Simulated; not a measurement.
# K4Ag2P2, r2SCAN: a self-consistent calculation at fixed positions

Program: an electronic-structure code (development build), plane waves with its own PAW datasets. The cell is a known structure type with other elements put in, at an estimated volume. It was generated, and needn't be a real material.

## Input

Lengths are in Å, energies in eV and positions fractional. Keys for the starting density, mixing and convergence are left out.

```yaml
crystal:
  lattice:
    - [4.905898, 3.877716, 0.0]
    - [4.905898, -3.877716, 0.0]
    - [0.0, 0.0, -5.894911]
  atoms:
    - { symbol: K, position: [0.6873, 0.9699, 0.753] }
    - { symbol: K, position: [0.3127, 0.0301, 0.253] }
    - { symbol: K, position: [0.9699, 0.6873, 0.247] }
    - { symbol: K, position: [0.0301, 0.3127, 0.747] }
    - { symbol: Ag, position: [0.4982, 0.4982, 0.0] }
    - { symbol: Ag, position: [0.5018, 0.5018, 0.5] }
    - { symbol: P, position: [0.2419, 0.7581, 0.75] }
    - { symbol: P, position: [0.7581, 0.2419, 0.25] }
kpoints:
  mp_grid: { grid: [3, 3, 3], shift: [0.0, 0.0, 0.5] }
magnetization:
  spin_polarized: false
scf:
  occupations: { method: fermi_dirac }
  lower_state_search: "off"
hamiltonian:
  pseudopotentials: { kind: paw }
  xc: r2scan
basis:
  ecutwfc: 500
```

## Result

- Free energy: -22899.7246 eV per cell, -2862.4656 eV per atom (its zero depends on the PAW datasets)
- Energy extrapolated to zero smearing: -22899.7245 eV per cell
- Valence electrons: 84
- k-points at the start of the run: 8
- Spin: not polarised

Electrons near each atom are the smooth valence density's integral over a sphere (radii in Å: K 1.40, Ag 1.40, P 1.39). The spheres may overlap, only waves up to 11 Å⁻¹ are summed, and the values aren't ionic charges.

| Atom | Electrons |
|---|---|
| K 1 | 7.85 |
| K 2 | 7.85 |
| K 3 | 7.85 |
| K 4 | 7.85 |
| Ag 5 | 18.14 |
| Ag 6 | 18.14 |
| P 7 | 4.43 |
| P 8 | 4.43 |

Long-wave Fourier components of the smooth valence density, as the integral over the cell of the density times exp(-iG·r), in electrons:

| h k l | d, Å | Re | Im |
|---|---|---|---|
| 0 1 0 | 6.084 | -24.7 | 0.00 |
| 1 0 0 | 6.084 | -24.7 | 0.00 |
| 1 1 0 | 4.906 | 24.5 | 0.00 |
| 0 1 1 | 4.234 | 3.01 | -0.08 |
| 0 1 -1 | 4.234 | -3.01 | -0.08 |
| 1 0 1 | 4.234 | -3.01 | -0.08 |
| 1 0 -1 | 4.234 | 3.01 | -0.08 |
| 1 -1 0 | 3.878 | 18.6 | 0.00 |
| 1 1 1 | 3.771 | 0.00 | 1.03 |
| 1 1 -1 | 3.771 | 0.00 | 1.03 |
| 1 -1 1 | 3.240 | -20.5 | 0.00 |
| 1 -1 -1 | 3.240 | 20.5 | 0.00 |
| 0 2 0 | 3.042 | 24.2 | 0.00 |
| 2 0 0 | 3.042 | 24.2 | 0.00 |

This state isn't known to be the ground state.
